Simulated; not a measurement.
# F6KRb2Bi, r2SCAN: a self-consistent calculation at fixed positions

Program: an electronic-structure code (development build), plane waves with its own PAW datasets. The cell is strained, with displaced atoms. It was generated, and needn't be a real material.

## Input

Lengths are in Å, energies in eV and positions fractional. Keys for the starting density, mixing and convergence are left out.

```yaml
crystal:
  lattice:
    - [-0.069242, 4.83191, 4.758456]
    - [4.584191, -0.010449, 4.699663]
    - [4.457741, 4.646666, 0.116002]
  atoms:
    - { symbol: F, position: [0.714113, 0.241978, 0.217379] }
    - { symbol: F, position: [0.231606, 0.759628, 0.199907] }
    - { symbol: F, position: [0.215616, 0.799699, 0.763066] }
    - { symbol: F, position: [0.722444, 0.256754, 0.786824] }
    - { symbol: F, position: [0.228868, 0.189535, 0.807184] }
    - { symbol: F, position: [0.800692, 0.772466, 0.210352] }
    - { symbol: K, position: [0.459431, 0.499944, 0.518585] }
    - { symbol: Rb, position: [0.232516, 0.328833, 0.19861] }
    - { symbol: Rb, position: [0.732137, 0.792508, 0.767738] }
    - { symbol: Bi, position: [0.017833, 0.965167, 0.030286] }
kpoints:
  mp_grid: { grid: [4, 4, 4], shift: [0.5, 0.5, 0.0] }
magnetization:
  spin_polarized: false
scf:
  occupations: { method: fermi_dirac }
  lower_state_search: "off"
hamiltonian:
  pseudopotentials: { kind: paw }
  xc: r2scan
basis:
  ecutwfc: 500
```

## Result

- Free energy: -25374.9945 eV per cell, -2537.4994 eV per atom (its zero depends on the PAW datasets)
- Energy extrapolated to zero smearing: -25374.9945 eV per cell
- Valence electrons: 84
- k-points at the start of the run: 32
- Spin: not polarised

Electrons near each atom are the smooth valence density's integral over a sphere (radii in Å: F 0.96, K 1.40, Rb 1.40, Bi 1.40). The spheres may overlap, only waves up to 11 Å⁻¹ are summed, and the values aren't ionic charges.

| Atom | Electrons |
|---|---|
| F 1 | 6.74 |
| F 2 | 6.89 |
| F 3 | 6.80 |
| F 4 | 6.70 |
| F 5 | 6.79 |
| F 6 | 6.82 |
| K 7 | 7.90 |
| Rb 8 | 7.45 |
| Rb 9 | 7.43 |
| Bi 10 | 13.63 |

Long-wave Fourier components of the smooth valence density, as its integral over the cell times exp(-iG·r), in electrons:

| h k l | d, Å | Re | Im |
|---|---|---|---|
| 1 0 0 | 5.492 | 7.10 | -3.21 |
| 0 1 0 | 5.406 | 8.65 | 2.83 |
| 1 1 1 | 5.385 | 12.9 | -0.65 |
| 0 0 1 | 5.212 | 16.5 | -0.89 |
| 1 0 1 | 4.739 | 18.1 | -5.56 |
| 1 1 0 | 4.668 | 19.8 | 8.22 |
| 0 1 1 | 4.552 | 18.9 | 4.33 |
| 2 1 1 | 3.390 | 11.9 | 2.20 |
| 1 -1 0 | 3.355 | 11.0 | -5.64 |
| 1 2 1 | 3.281 | 12.5 | -3.23 |
| 0 1 -1 | 3.265 | 11.6 | -3.04 |
| 1 0 -1 | 3.237 | 12.2 | 2.43 |
| 1 1 2 | 3.216 | 13.5 | -7.57 |
| 2 0 1 | 2.904 | -1.28 | -7.48 |

This state isn't known to be the ground state.
